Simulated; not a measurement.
# Cl4Zn2, a composed functional: a self-consistent calculation at fixed positions

Program: an electronic-structure code (development build), plane waves with its own PAW datasets. The cell matches entry 1538449 of the Crystallography Open Database, at 0.990 times its volume per atom.

## Input

Lengths are in Å, energies in eV and positions fractional. Keys for the starting density, mixing and convergence are left out.

```yaml
crystal:
  lattice:
    - [-2.68975435, 2.68975435, 5.14730686]
    - [2.68975435, -2.68975435, 5.14730686]
    - [2.68975435, 2.68975435, -5.14730686]
  atoms:
    - { symbol: Cl, position: [0.375, 0.375, 0.5] }
    - { symbol: Cl, position: [0.625, 0.125, 0.0] }
    - { symbol: Cl, position: [0.875, 0.875, 0.5] }
    - { symbol: Cl, position: [0.125, 0.625, 0.0] }
    - { symbol: Zn, position: [0.0, 0.0, 0.0] }
    - { symbol: Zn, position: [0.75, 0.25, 0.5] }
kpoints:
  mp_grid: { grid: [2, 2, 3], shift: [0, 0, 0] }
magnetization:
  spin_polarized: false
scf:
  occupations: { method: fermi_dirac }
hamiltonian:
  pseudopotentials: { kind: paw }
  xc:
    exchange: hjs_pbesol
    correlation: pbesol
    exx: { coeff: 0.232, omega: 0.175 }
basis:
  ecutwfc: 420
```

## Result

The hybrid ran on the mesh above. Its free energy and density were then corrected to a 4×4×5 mesh, by adding the change that a PBEsol run showed between the two meshes.

- Free energy: -10855.5255 eV per cell, -1809.2542 eV per atom (its zero depends on the PAW datasets)
- Valence electrons: 52
- k-points at the start of the run: 6
- Spin: not polarised

Electrons near each atom are the smooth valence density's integral over a sphere (radii in Å: Cl 1.28, Zn 1.40). The spheres may overlap, only waves up to 11 Å⁻¹ are summed, and the values aren't ionic charges.

| Atom | Electrons |
|---|---|
| Cl 1 | 6.25 |
| Cl 2 | 6.25 |
| Cl 3 | 6.25 |
| Cl 4 | 6.25 |
| Zn 5 | 11.38 |
| Zn 6 | 11.38 |

Long-wave Fourier components of the smooth valence density, as its integral over the cell times exp(-iG·r), in electrons:

| h k l | d, Å | Re | Im |
|---|---|---|---|
| 0 1 0 | 4.768 | 10.0 | -10.0 |
| 0 1 -1 | 4.768 | 10.0 | 10.0 |
| 1 0 0 | 4.768 | 10.0 | 10.0 |
| 1 0 -1 | 4.768 | 10.0 | -10.0 |
| 0 2 -1 | 3.059 | 17.0 | -14.5 |
| 1 1 0 | 3.059 | 17.0 | 14.5 |
| 1 1 -2 | 3.059 | 17.0 | 14.5 |
| 2 0 -1 | 3.059 | 17.0 | -14.5 |
| 1 2 -2 | 2.893 | 8.12 | -8.12 |
| 1 2 -1 | 2.893 | 8.12 | 8.12 |
| 2 1 -2 | 2.893 | 8.12 | 8.12 |
| 2 1 -1 | 2.893 | 8.12 | -8.12 |
| 1 -1 1 | 2.690 | 4.14 | 0.00 |
| 1 -1 -1 | 2.690 | 4.14 | 0.00 |

This state isn't known to be the ground state.
